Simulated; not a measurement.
# KNbO3, PBE with spin-orbit coupling: a self-consistent calculation at fixed positions

Program: an electronic-structure code (development build), plane waves with its own PAW datasets. The cell is a known structure type with other elements put in, at an estimated volume. It was generated, and needn't be a real material.

## Input

Lengths are in Å, energies in eV and positions fractional. Keys for the starting density, mixing and convergence are left out.

```yaml
crystal:
  lattice:
    - [-3.89787, 0.0, 0.0]
    - [0.0, -2.842848, 2.863179]
    - [0.0, 2.842848, 2.863179]
  atoms:
    - { symbol: K, position: [0.0, 0.0, 0.0] }
    - { symbol: Nb, position: [0.5, 0.5206, 0.5206], spin: 1, spin_axis: [0.0, 0.70458, 0.70962] }
    - { symbol: O, position: [0.0, 0.4644, 0.4644] }
    - { symbol: O, position: [0.5, 0.9632, 0.4906] }
    - { symbol: O, position: [0.5, 0.4906, 0.9632] }
kpoints:
  mp_grid: { grid: [5, 5, 5], shift: [0.5, 0.0, 0.0] }
magnetization:
  noncollinear: true
  spin_orbit: true
scf:
  occupations: { method: fermi_dirac }
hamiltonian:
  pseudopotentials: { kind: paw_fr }
  xc: pbe
basis:
  ecutwfc: 420
```

## Result

- Free energy: -7798.3800 eV per cell, -1559.6760 eV per atom (its zero depends on the PAW datasets)
- Energy extrapolated to zero smearing: -7798.3800 eV per cell
- Valence electrons: 40
- k-points at the start of the run: 65
- Spin: spinor wavefunctions, with every site's spin moment under 0.01 μB

Electrons near each atom are the smooth valence density's integral over a sphere (radii in Å: K 1.40, Nb 1.40, O 0.95). The spheres may overlap, only waves up to 11 Å⁻¹ are summed, and the values aren't ionic charges.

| Atom | Electrons |
|---|---|
| K 1 | 7.94 |
| Nb 2 | 12.51 |
| O 3 | 5.78 |
| O 4 | 5.81 |
| O 5 | 5.81 |

Long-wave Fourier components of the smooth valence density, as its integral over the cell times exp(-iG·r), in electrons:

| h k l | d, Å | Re | Im |
|---|---|---|---|
| 0 0 1 | 4.035 | -7.39 | 0.87 |
| 0 1 0 | 4.035 | -7.39 | 0.87 |
| 1 0 0 | 3.898 | -7.27 | 0.00 |
| 0 1 1 | 2.863 | 6.51 | -2.32 |
| 0 1 -1 | 2.843 | 6.84 | 0.00 |
| 1 0 1 | 2.803 | 6.74 | -2.55 |
| 1 0 -1 | 2.803 | 6.74 | 2.55 |
| 1 1 0 | 2.803 | 6.74 | -2.55 |
| 1 -1 0 | 2.803 | 6.74 | 2.55 |
| 1 1 1 | 2.308 | 9.33 | 4.95 |
| 1 -1 -1 | 2.308 | 9.33 | -4.95 |
| 1 1 -1 | 2.297 | 9.68 | 0.00 |
| 1 -1 1 | 2.297 | 9.68 | 0.00 |
| 0 0 2 | 2.017 | 15.3 | 2.16 |

This state isn't known to be the ground state.
